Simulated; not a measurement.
# CoF6Sn, r2SCAN +U with spin-orbit coupling: a self-consistent calculation at fixed positions

Program: an electronic-structure code (development build), plane waves with its own PAW datasets. The cell is a crystal's, with a point defect. It was generated, and needn't be a real material. It carries a charge of -1 e.

## Input

Lengths are in Å, energies in eV and positions fractional. Keys for the starting density, mixing and convergence are left out.

```yaml
crystal:
  lattice:
    - [5.43814, 0.016023, -0.036202]
    - [-2.705194, 4.492987, 0.068415]
    - [-0.041516, -2.948882, 4.760617]
  atoms:
    - { symbol: Co, position: [0.441664, 0.259272, 0.267485], spin: 3, spin_axis: [0.09573, 0.8398, -0.53439] }
    - { symbol: F, position: [0.043665, 0.431491, 0.237086] }
    - { symbol: F, position: [0.831651, 0.834316, 0.296648] }
    - { symbol: F, position: [0.549137, 0.699892, 0.719738] }
    - { symbol: F, position: [0.949238, 0.546485, 0.724197] }
    - { symbol: F, position: [0.206302, 0.206065, 0.739646] }
    - { symbol: F, position: [0.552572, 0.060007, 0.575811] }
    - { symbol: Sn, position: [0.970598, 0.908299, 0.963118] }
kpoints:
  mp_grid: { grid: [4, 5, 4], shift: [0.0, 0.0, 0.0] }
magnetization:
  noncollinear: true
  spin_orbit: true
scf:
  occupations: { method: fermi_dirac }
hamiltonian:
  pseudopotentials: { kind: paw_fr }
  xc: r2scan
  hubbard:
    projectors: all-electron-ortho-atomic
    sites: [{ species: Co, l: d, u_eff: 4.02 }]
total_charge: -1
basis:
  ecutwfc: 500
```

## Result

- Free energy: -16004.4153 eV per cell, -2000.5519 eV per atom (its zero depends on the PAW datasets)
- Energy extrapolated to zero smearing: -16004.3919 eV per cell
- Valence electrons: 74
- k-points at the start of the run: 80
- Spin: spinor wavefunctions
- Total spin moment of the cell: about (0.2, 1.7, -1.1) μB

Electrons near each atom are the smooth valence density's integral over a sphere (radii in Å: Co 1.39, F 0.96, Sn 1.40). The spheres may overlap, only waves up to 11 Å⁻¹ are summed, and the values aren't ionic charges. The spin moments are the program's own, under a smooth weight round each atom that overlaps its neighbours', so an atom can show some of a neighbour's spin and they needn't add up to the total.

| Atom | Electrons | Spin moment (x, y, z), μB |
|---|---|---|
| Co 1 | 15.88 | 0.21, 1.85, -1.18 |
| F 2 | 6.64 | 0.00, -0.02, 0.01 |
| F 3 | 6.68 | 0.00, -0.01, 0.00 |
| F 4 | 6.71 | 0.00, 0.02, -0.01 |
| F 5 | 6.87 | -0.01, -0.06, 0.04 |
| F 6 | 6.65 | 0.00, -0.02, 0.02 |
| F 7 | 6.58 | -0.03, -0.23, 0.15 |
| Sn 8 | 12.99 | 0.00, -0.01, 0.01 |

Eigenvalues of the Hubbard occupation matrices (spin and orbital together):

- Co 1 3d: 0.01 0.02 0.59 0.97 0.99 0.99 0.99 0.99 1.00 1.00

Long-wave Fourier components of the smooth valence density, as the integral over the cell of the density times exp(-iG·r), in electrons:

| h k l | d, Å | Re | Im |
|---|---|---|---|
| 0 0 1 | 4.793 | -1.00 | -2.63 |
| 1 -1 0 | 4.447 | 15.5 | -11.5 |
| 1 0 0 | 4.439 | 1.70 | 0.12 |
| 0 1 -1 | 4.268 | 16.1 | 4.09 |
| 1 0 -1 | 3.915 | 16.1 | -6.70 |
| 1 -1 1 | 3.859 | 2.22 | -5.04 |
| 0 1 0 | 3.853 | 4.50 | -6.51 |
| 1 -1 -1 | 2.874 | 17.2 | 1.24 |
| 1 0 1 | 2.848 | 12.2 | 2.83 |
| 0 1 -2 | 2.779 | 18.5 | 8.75 |
| 2 -1 0 | 2.719 | -2.69 | 1.85 |
| 1 1 -1 | 2.634 | -9.14 | -0.78 |
| 1 -2 1 | 2.620 | -0.58 | -12.6 |
| 1 0 -2 | 2.449 | 6.19 | 0.51 |

This state isn't known to be the ground state.
